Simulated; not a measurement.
# LaSe, PBE: a self-consistent calculation at fixed positions

Program: an electronic-structure code (development build), plane waves with its own PAW datasets. The cell is a known structure type with other elements put in, then strained and with its atoms displaced. It was generated, and needn't be a real material.

## Input

Lengths are in Å, energies in eV and positions fractional. Keys for the starting density, mixing and convergence are left out.

```yaml
crystal:
  lattice:
    - [0.031716, 3.14298, 3.049147]
    - [3.160837, 0.045822, 3.035041]
    - [3.263965, 3.232002, -0.057306]
  atoms:
    - { symbol: La, position: [0.999064, 0.019664, 0.96928] }
    - { symbol: Se, position: [0.461373, 0.545684, 0.51241] }
kpoints:
  mp_grid: { grid: [5, 5, 5], shift: [0.5, 0.5, 0.0] }
magnetization:
  spin_polarized: false
scf:
  occupations: { method: fermi_dirac }
  lower_state_search: "off"
hamiltonian:
  pseudopotentials: { kind: paw }
  xc: pbe
basis:
  ecutwfc: 420
```

## Result

- Free energy: -11722.9732 eV per cell, -5861.4866 eV per atom (its zero depends on the PAW datasets)
- Energy extrapolated to zero smearing: -11722.9425 eV per cell
- Valence electrons: 27
- k-points at the start of the run: 63
- Spin: not polarised

Electrons near each atom are the smooth valence density's integral over a sphere (radii in Å: La 1.40, Se 1.40). The spheres may overlap, only waves up to 11 Å⁻¹ are summed, and the values aren't ionic charges.

| Atom | Electrons |
|---|---|
| La 1 | 8.19 |
| Se 2 | 15.10 |

Long-wave Fourier components of the smooth valence density, as its integral over the cell times exp(-iG·r), in electrons:

| h k l | d, Å | Re | Im |
|---|---|---|---|
| 0 0 1 | 3.723 | -6.97 | 2.03 |
| 1 1 1 | 3.633 | -6.84 | 1.90 |
| 1 0 0 | 3.588 | -6.57 | -2.90 |
| 0 1 0 | 3.567 | -6.47 | 2.80 |
| 0 1 1 | 3.194 | 15.0 | -3.74 |
| 1 0 1 | 3.162 | 15.4 | 2.71 |
| 1 1 0 | 3.070 | 15.2 | -0.98 |
| 1 1 2 | 2.296 | 10.9 | -1.17 |
| 1 0 -1 | 2.238 | 10.3 | 2.35 |
| 0 1 -1 | 2.217 | 10.3 | -2.41 |
| 1 -1 0 | 2.201 | 9.34 | 4.57 |
| 1 2 1 | 2.189 | 9.72 | -3.47 |
| 2 1 1 | 2.188 | 10.4 | 1.18 |
| 0 1 2 | 1.955 | -5.52 | 3.57 |

This state isn't known to be the ground state.
